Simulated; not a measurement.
# Au2RhLu, PBE: a self-consistent calculation at fixed positions

Program: an electronic-structure code (development build), plane waves with its own PAW datasets. The cell is a known structure type with other elements put in, then strained and with its atoms displaced. It was generated, and needn't be a real material.

## Input

Lengths are in Å, energies in eV and positions fractional. Keys for the starting density, mixing and convergence are left out.

```yaml
crystal:
  lattice:
    - [0.052205, 3.190108, 3.263673]
    - [3.159925, 0.041893, 3.273984]
    - [3.230676, 3.27117, -0.028857]
  atoms:
    - { symbol: Au, position: [0.126263, 0.26073, 0.317675] }
    - { symbol: Au, position: [0.725774, 0.840059, 0.747344] }
    - { symbol: Rh, position: [0.115467, 0.939806, 0.003767] }
    - { symbol: Lu, position: [0.422643, 0.538061, 0.519056] }
kpoints:
  mp_grid: { grid: [5, 5, 5], shift: [0.5, 0.0, 0.0] }
magnetization:
  spin_polarized: false
scf:
  occupations: { method: fermi_dirac }
  lower_state_search: "off"
hamiltonian:
  pseudopotentials: { kind: paw }
  xc: pbe
basis:
  ecutwfc: 420
```

## Result

- Free energy: -47433.2007 eV per cell, -11858.3002 eV per atom (its zero depends on the PAW datasets)
- Energy extrapolated to zero smearing: -47433.1632 eV per cell
- Valence electrons: 80
- k-points at the start of the run: 63
- Spin: not polarised

Electrons near each atom are the smooth valence density's integral over a sphere (radii in Å: Au 1.40, Rh 1.40, Lu 1.40). The spheres may overlap, only waves up to 11 Å⁻¹ are summed, and the values aren't ionic charges.

| Atom | Electrons |
|---|---|
| Au 1 | 18.23 |
| Au 2 | 18.35 |
| Rh 3 | 16.65 |
| Lu 4 | 23.38 |

Long-wave Fourier components of the smooth valence density, as its integral over the cell times exp(-iG·r), in electrons:

| h k l | d, Å | Re | Im |
|---|---|---|---|
| 0 0 1 | 3.788 | -12.6 | 3.26 |
| 1 1 1 | 3.744 | -16.6 | -6.50 |
| 0 1 0 | 3.676 | -0.65 | 7.04 |
| 1 0 0 | 3.661 | -0.12 | -13.4 |
| 1 1 0 | 3.283 | 7.33 | -2.65 |
| 1 0 1 | 3.208 | 1.13 | -7.70 |
| 0 1 1 | 3.167 | 5.90 | 9.89 |
| 0 1 -1 | 2.308 | 37.2 | -0.26 |
| 1 1 2 | 2.299 | 38.5 | -7.46 |
| 1 0 -1 | 2.286 | 29.5 | 12.1 |
| 2 1 1 | 2.281 | 27.7 | 6.41 |
| 1 2 1 | 2.273 | 35.3 | -6.69 |
| 1 -1 0 | 2.212 | 25.3 | 13.8 |
| 1 1 -1 | 1.986 | 3.88 | -3.16 |

This state isn't known to be the ground state.
